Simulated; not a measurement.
# Os3Ti, r2SCANh: a self-consistent calculation at fixed positions

Program: an electronic-structure code (development build), plane waves with its own PAW datasets. The cell is a known structure type with other elements put in, at an estimated volume. It was generated, and needn't be a real material.

## Input

Lengths are in Å, energies in eV and positions fractional. Keys for the starting density, mixing and convergence are left out.

```yaml
crystal:
  lattice:
    - [3.864256, 0.0, 0.0]
    - [0.0, 3.864256, 0.0]
    - [0.0, 0.0, 3.864256]
  atoms:
    - { symbol: Os, position: [0.0, 0.5, 0.5] }
    - { symbol: Os, position: [0.5, 0.0, 0.5] }
    - { symbol: Os, position: [0.5, 0.5, 0.0] }
    - { symbol: Ti, position: [0.0, 0.0, 0.0] }
kpoints:
  mp_grid: { grid: [3, 3, 3], shift: [0, 0, 0] }
magnetization:
  spin_polarized: false
scf:
  occupations: { method: fermi_dirac, width: 0.0258 }
hamiltonian:
  pseudopotentials: { kind: paw }
  xc: r2scanh
basis:
  ecutwfc: 500
```

## Result

The hybrid ran on the mesh above. Its free energy and density were then corrected to a 5×5×5 mesh, by adding the change that an r2SCAN run showed between the two meshes.

- Free energy: -36692.2225 eV per cell, -9173.0556 eV per atom (its zero depends on the PAW datasets)
- Valence electrons: 60
- k-points at the start of the run: 4
- Spin: not polarised

Electrons near each atom are the smooth valence density's integral over a sphere (radii in Å: Os 1.40, Ti 1.40). The spheres may overlap, only waves up to 11 Å⁻¹ are summed, and the values aren't ionic charges.

| Atom | Electrons |
|---|---|
| Os 1 | 15.10 |
| Os 2 | 15.10 |
| Os 3 | 15.10 |
| Ti 4 | 11.30 |

Long-wave Fourier components of the smooth valence density, as its integral over the cell times exp(-iG·r), in electrons:

| h k l | d, Å | Re | Im |
|---|---|---|---|
| 0 0 1 | 3.864 | -2.52 | 0.00 |
| 0 1 0 | 3.864 | -2.52 | 0.00 |
| 1 0 0 | 3.864 | -2.52 | 0.00 |
| 0 1 1 | 2.732 | -1.53 | 0.00 |
| 0 1 -1 | 2.732 | -1.53 | 0.00 |
| 1 0 1 | 2.732 | -1.53 | 0.00 |
| 1 0 -1 | 2.732 | -1.53 | 0.00 |
| 1 1 0 | 2.732 | -1.53 | 0.00 |
| 1 -1 0 | 2.732 | -1.53 | 0.00 |
| 1 1 1 | 2.231 | 23.8 | 0.00 |
| 1 1 -1 | 2.231 | 23.8 | 0.00 |
| 1 -1 1 | 2.231 | 23.8 | 0.00 |
| 1 -1 -1 | 2.231 | 23.8 | 0.00 |
| 0 0 2 | 1.932 | 18.7 | 0.00 |

This state isn't known to be the ground state.
